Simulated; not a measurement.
# S7Cu5Sn2, a composed functional: a self-consistent calculation at fixed positions

Program: an electronic-structure code (development build), plane waves with its own PAW datasets. The cell is a crystal's, with a point defect. It was generated, and needn't be a real material.

## Input

Lengths are in Å, energies in eV and positions fractional. Keys for the starting density, mixing and convergence are left out.

```yaml
crystal:
  lattice:
    - [0.035945, 5.399392, -0.007532]
    - [6.098021, -2.65961, 0.096544]
    - [1.095182, 0.019752, -8.684675]
  atoms:
    - { symbol: S, position: [0.773516, 0.991691, 0.496521] }
    - { symbol: Cu, position: [0.619748, 0.719199, 0.919263], spin: 1.0 }
    - { symbol: Cu, position: [0.902832, 0.287437, 0.081895], spin: 1.0 }
    - { symbol: Cu, position: [0.489655, 0.434504, 0.36256], spin: 1.0 }
    - { symbol: Cu, position: [0.059664, 0.571491, 0.660705], spin: 1.0 }
    - { symbol: Sn, position: [0.362041, 0.141698, 0.777909] }
    - { symbol: Sn, position: [0.215171, 0.869679, 0.204868] }
    - { symbol: S, position: [0.994983, 0.991716, 0.002957] }
    - { symbol: S, position: [0.149177, 0.285281, 0.553873] }
    - { symbol: Cu, position: [0.86451, 0.728115, 0.439221], spin: 1.0 }
    - { symbol: S, position: [0.459465, 0.845909, 0.726972] }
    - { symbol: S, position: [0.600686, 0.163998, 0.290568] }
    - { symbol: S, position: [0.742656, 0.448482, 0.86563] }
    - { symbol: S, position: [0.298807, 0.542958, 0.146264] }
kpoints:
  mp_grid: { grid: [4, 3, 2], shift: [0.5, 0.5, 0.0] }
magnetization:
  spin_polarized: true
scf:
  occupations: { method: methfessel_paxton, width: 0.2104 }
hamiltonian:
  pseudopotentials: { kind: paw }
  xc: { exchange: rpw86, correlation: pbe }
total_charge: -1
basis:
  ecutwfc: 420
```

## Result

- Free energy: -51820.2833 eV per cell, -3701.4488 eV per atom (its zero depends on the PAW datasets)
- Energy extrapolated to zero smearing: -51820.2829 eV per cell
- Valence electrons: 166
- k-points at the start of the run: 12
- Spin: collinear, with every site's spin moment under 0.01 μB

Electrons near each atom are the smooth valence density's integral over a sphere (radii in Å: S 1.32, Cu 1.40, Sn 1.40). The spheres may overlap, only waves up to 11 Å⁻¹ are summed, and the values aren't ionic charges.

| Atom | Electrons |
|---|---|
| S 1 | 5.43 |
| Cu 2 | 18.89 |
| Cu 3 | 18.70 |
| Cu 4 | 18.70 |
| Cu 5 | 18.56 |
| Sn 6 | 12.38 |
| Sn 7 | 12.42 |
| S 8 | 5.48 |
| S 9 | 5.38 |
| Cu 10 | 18.76 |
| S 11 | 5.59 |
| S 12 | 5.48 |
| S 13 | 5.49 |
| S 14 | 5.45 |

Long-wave Fourier components of the smooth valence density, as its integral over the cell times exp(-iG·r), in electrons:

| h k l | d, Å | Re | Im |
|---|---|---|---|
| 0 0 1 | 8.700 | -1.20 | -3.68 |
| 0 1 0 | 6.079 | -21.9 | 13.1 |
| 0 1 1 | 5.262 | 3.02 | -10.3 |
| 1 0 0 | 4.958 | 5.19 | 10.4 |
| 1 -1 0 | 4.911 | 6.79 | -9.73 |
| 0 1 -1 | 4.744 | 21.1 | -9.75 |
| 1 0 1 | 4.399 | -0.63 | 6.38 |
| 1 -1 -1 | 4.355 | -5.91 | 32.1 |
| 0 0 2 | 4.350 | 3.15 | 9.23 |
| 1 0 -1 | 4.222 | -9.67 | 4.38 |
| 1 -1 1 | 4.202 | -14.5 | 13.5 |
| 0 1 2 | 3.738 | -20.0 | 5.05 |
| 0 1 -2 | 3.367 | 12.8 | 10.9 |
| 1 0 2 | 3.350 | -6.35 | -9.64 |

This state isn't known to be the ground state.
